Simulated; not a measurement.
# Hf2Si2Se2, PBE: a self-consistent calculation at fixed positions

Program: an electronic-structure code (development build), plane waves with its own PAW datasets. The cell is strained, with displaced atoms. It was generated, and needn't be a real material.

## Input

Lengths are in Å, energies in eV and positions fractional. Keys for the starting density, mixing and convergence are left out.

```yaml
crystal:
  lattice:
    - [3.592455, 0.019264, 0.005465]
    - [0.019264, 3.581218, 0.001247]
    - [0.012527, 0.002859, 8.327622]
  atoms:
    - { symbol: Hf, position: [0.004607, 0.534609, 0.260846] }
    - { symbol: Hf, position: [0.479354, 0.03903, 0.754125] }
    - { symbol: Si, position: [0.926588, 0.919809, 0.002064] }
    - { symbol: Si, position: [0.465678, 0.549571, 0.009151] }
    - { symbol: Se, position: [0.964098, 0.472173, 0.643615] }
    - { symbol: Se, position: [0.51383, 0.93987, 0.3625] }
kpoints:
  mp_grid: { grid: [5, 5, 2], shift: [0.5, 0.0, 0.5] }
magnetization:
  spin_polarized: false
scf:
  occupations: { method: fermi_dirac }
  lower_state_search: "off"
hamiltonian:
  pseudopotentials: { kind: paw }
  xc: pbe
basis:
  ecutwfc: 420
```

## Result

- Free energy: -43656.4220 eV per cell, -7276.0703 eV per atom (its zero depends on the PAW datasets)
- Energy extrapolated to zero smearing: -43656.4112 eV per cell
- Valence electrons: 92
- k-points at the start of the run: 25
- Spin: not polarised

Electrons near each atom are the smooth valence density's integral over a sphere (radii in Å: Hf 1.40, Si 1.40, Se 1.40). The spheres may overlap, only waves up to 11 Å⁻¹ are summed, and the values aren't ionic charges.

| Atom | Electrons |
|---|---|
| Hf 1 | 24.24 |
| Hf 2 | 24.14 |
| Si 3 | 3.84 |
| Si 4 | 3.85 |
| Se 5 | 15.28 |
| Se 6 | 15.35 |

Long-wave Fourier components of the smooth valence density, as its integral over the cell times exp(-iG·r), in electrons:

| h k l | d, Å | Re | Im |
|---|---|---|---|
| 0 0 1 | 8.328 | -13.3 | 0.17 |
| 0 0 2 | 4.164 | -41.9 | 3.77 |
| 1 0 0 | 3.592 | -0.25 | 1.11 |
| 0 1 0 | 3.581 | -0.92 | 3.22 |
| 1 0 1 | 3.302 | -0.80 | -21.0 |
| 1 0 -1 | 3.295 | -1.91 | 17.0 |
| 0 1 1 | 3.291 | 15.0 | 18.0 |
| 0 1 -1 | 3.289 | -11.7 | -19.5 |
| 0 0 3 | 2.776 | 21.7 | -1.48 |
| 1 0 2 | 2.724 | 0.67 | -16.3 |
| 0 1 2 | 2.716 | -4.93 | 18.9 |
| 1 0 -2 | 2.716 | -2.31 | 20.5 |
| 0 1 -2 | 2.714 | 6.47 | -17.0 |
| 1 1 0 | 2.550 | -47.5 | -0.53 |

This state isn't known to be the ground state.
